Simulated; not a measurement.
# Sc2, r2SCAN: a self-consistent calculation at fixed positions

Program: an electronic-structure code (development build), plane waves with its own PAW datasets. The system is an isolated atom, molecule or cluster in a periodic box.

## Input

Lengths are in Å, energies in eV and positions fractional. Keys for the starting density, mixing and convergence are left out.

```yaml
crystal:
  lattice:
    - [13.999464, 0.0, 0.0]
    - [0.0, 14.141965, 0.0]
    - [0.0, 0.0, 11.43148]
  atoms:
    - { symbol: Sc, position: [0.243719, 0.972175, 0.011352] }
    - { symbol: Sc, position: [0.451882, 0.17461, 0.000951] }
kpoints:
  mp_grid: { grid: [1, 1, 1], shift: [0.0, 0.0, 0.0] }
magnetization:
  spin_polarized: false
scf:
  occupations: { method: fermi_dirac }
  lower_state_search: "off"
hamiltonian:
  pseudopotentials: { kind: paw }
  xc: r2scan
basis:
  ecutwfc: 500
```

## Result

- Free energy: -4272.4613 eV per cell, -2136.2306 eV per atom (its zero depends on the PAW datasets)
- Energy extrapolated to zero smearing: -4272.2538 eV per cell
- Valence electrons: 22
- k-points at the start of the run: 1
- Spin: not polarised

Electrons near each atom are the smooth valence density's integral over a sphere (radii in Å: Sc 1.40). The spheres may overlap, only waves up to 11 Å⁻¹ are summed, and the values aren't ionic charges.

| Atom | Electrons |
|---|---|
| Sc 1 | 9.16 |
| Sc 2 | 9.16 |

Long-wave Fourier components of the smooth valence density, as its integral over the cell times exp(-iG·r), in electrons:

| h k l | d, Å | Re | Im |
|---|---|---|---|
| 0 1 0 | 14.142 | 15.3 | -7.58 |
| 1 0 0 | 13.999 | -9.68 | -13.7 |
| 0 0 1 | 11.431 | 20.7 | -0.80 |
| 1 1 0 | 9.949 | -5.03 | -2.72 |
| 1 -1 0 | 9.949 | -3.11 | -20.1 |
| 0 1 1 | 8.890 | 14.5 | -7.90 |
| 0 1 -1 | 8.890 | 14.3 | -6.44 |
| 1 0 1 | 8.854 | -9.88 | -12.9 |
| 1 0 -1 | 8.854 | -8.43 | -13.0 |
| 1 1 1 | 7.505 | -5.43 | -2.67 |
| 1 1 -1 | 7.505 | -4.17 | -2.46 |
| 1 -1 1 | 7.505 | -3.68 | -18.9 |
| 1 -1 -1 | 7.505 | -2.20 | -19.1 |
| 0 2 0 | 7.071 | 3.44 | -4.54 |

This state isn't known to be the ground state.
